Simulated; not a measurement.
# Yb4Au2, PBEsol +U: a self-consistent calculation at fixed positions

Program: an electronic-structure code (development build), plane waves with its own PAW datasets. The cell is a known structure type with other elements put in, at an estimated volume. It was generated, and needn't be a real material.

## Input

Lengths are in Å, energies in eV and positions fractional. Keys for the starting density, mixing and convergence are left out.

```yaml
crystal:
  lattice:
    - [0.0, 0.0, 5.57254537]
    - [3.47155921, -3.47155921, 2.78627318]
    - [3.47155921, 3.47155921, -2.78627318]
  atoms:
    - { symbol: Yb, position: [0.6588, 0.5, 0.8176], spin: 1, spin_axis: [-0.66556, -0.73087, 0.15118] }
    - { symbol: Yb, position: [0.1588, 0.1824, 0.5], spin: 1, spin_axis: [-0.76543, 0.5405, -0.34925] }
    - { symbol: Yb, position: [0.3412, 0.5, 0.1824], spin: 1, spin_axis: [0.38664, 0.90017, -0.20051] }
    - { symbol: Yb, position: [0.8412, 0.8176, 0.5], spin: 1, spin_axis: [0.38135, 0.7381, -0.55658] }
    - { symbol: Au, position: [0.25, 0.0, 0.0] }
    - { symbol: Au, position: [0.75, 0.0, 0.0] }
kpoints:
  mp_grid: { grid: [4, 4, 4], shift: [0.0, 0.5, 0.5] }
magnetization:
  noncollinear: true
  spin_orbit: false
scf:
  occupations: { method: fermi_dirac }
hamiltonian:
  pseudopotentials: { kind: paw }
  xc: pbesol
  hubbard:
    projectors: all-electron-ortho-atomic
    sites: [{ species: Yb, l: f, u_eff: 4.22 }]
basis:
  ecutwfc: 420
```

## Result

- Free energy: -80721.1622 eV per cell, -13453.5270 eV per atom (its zero depends on the PAW datasets)
- Energy extrapolated to zero smearing: -80721.0863 eV per cell
- Valence electrons: 134
- k-points at the start of the run: 64
- Spin: spinor wavefunctions, with every site's spin moment under 0.01 μB

Electrons near each atom are the smooth valence density's integral over a sphere (radii in Å: Yb 1.40, Au 1.40). The spheres may overlap, only waves up to 11 Å⁻¹ are summed, and the values aren't ionic charges.

| Atom | Electrons |
|---|---|
| Yb 1 | 22.27 |
| Yb 2 | 22.27 |
| Yb 3 | 22.27 |
| Yb 4 | 22.27 |
| Au 5 | 18.07 |
| Au 6 | 18.07 |

Eigenvalues of the Hubbard occupation matrices (spin and orbital together):

- Yb 1 4f: 0.98 0.98 0.99 0.99 0.99 0.99 0.99 0.99 0.99 0.99 0.99 0.99 0.99 0.99
- Yb 2 4f: 0.98 0.98 0.99 0.99 0.99 0.99 0.99 0.99 0.99 0.99 0.99 0.99 0.99 0.99
- Yb 3 4f: 0.98 0.98 0.99 0.99 0.99 0.99 0.99 0.99 0.99 0.99 0.99 0.99 0.99 0.99
- Yb 4 4f: 0.98 0.98 0.99 0.99 0.99 0.99 0.99 0.99 0.99 0.99 0.99 0.99 0.99 0.99

Long-wave Fourier components of the smooth valence density, as the integral over the cell of the density times exp(-iG·r), in electrons:

| h k l | d, Å | Re | Im |
|---|---|---|---|
| 0 0 1 | 4.910 | 7.47 | 0.00 |
| 0 1 0 | 4.910 | 7.47 | 0.00 |
| 0 1 1 | 3.472 | -3.12 | 0.00 |
| 0 1 -1 | 3.472 | -3.12 | 0.00 |
| 2 1 -1 | 2.786 | 41.3 | 0.00 |
| 1 2 -1 | 2.712 | 47.5 | 0.00 |
| 1 1 -2 | 2.712 | -47.5 | 0.00 |
| 1 0 -2 | 2.712 | 47.5 | 0.00 |
| 1 2 0 | 2.712 | -47.5 | 0.00 |
| 1 1 1 | 2.712 | 47.5 | 0.00 |
| 1 -1 -1 | 2.712 | -47.5 | 0.00 |
| 1 -1 0 | 2.712 | 47.5 | 0.00 |
| 1 0 1 | 2.712 | -47.5 | 0.00 |
| 0 0 2 | 2.455 | 28.6 | 0.00 |

This state isn't known to be the ground state.
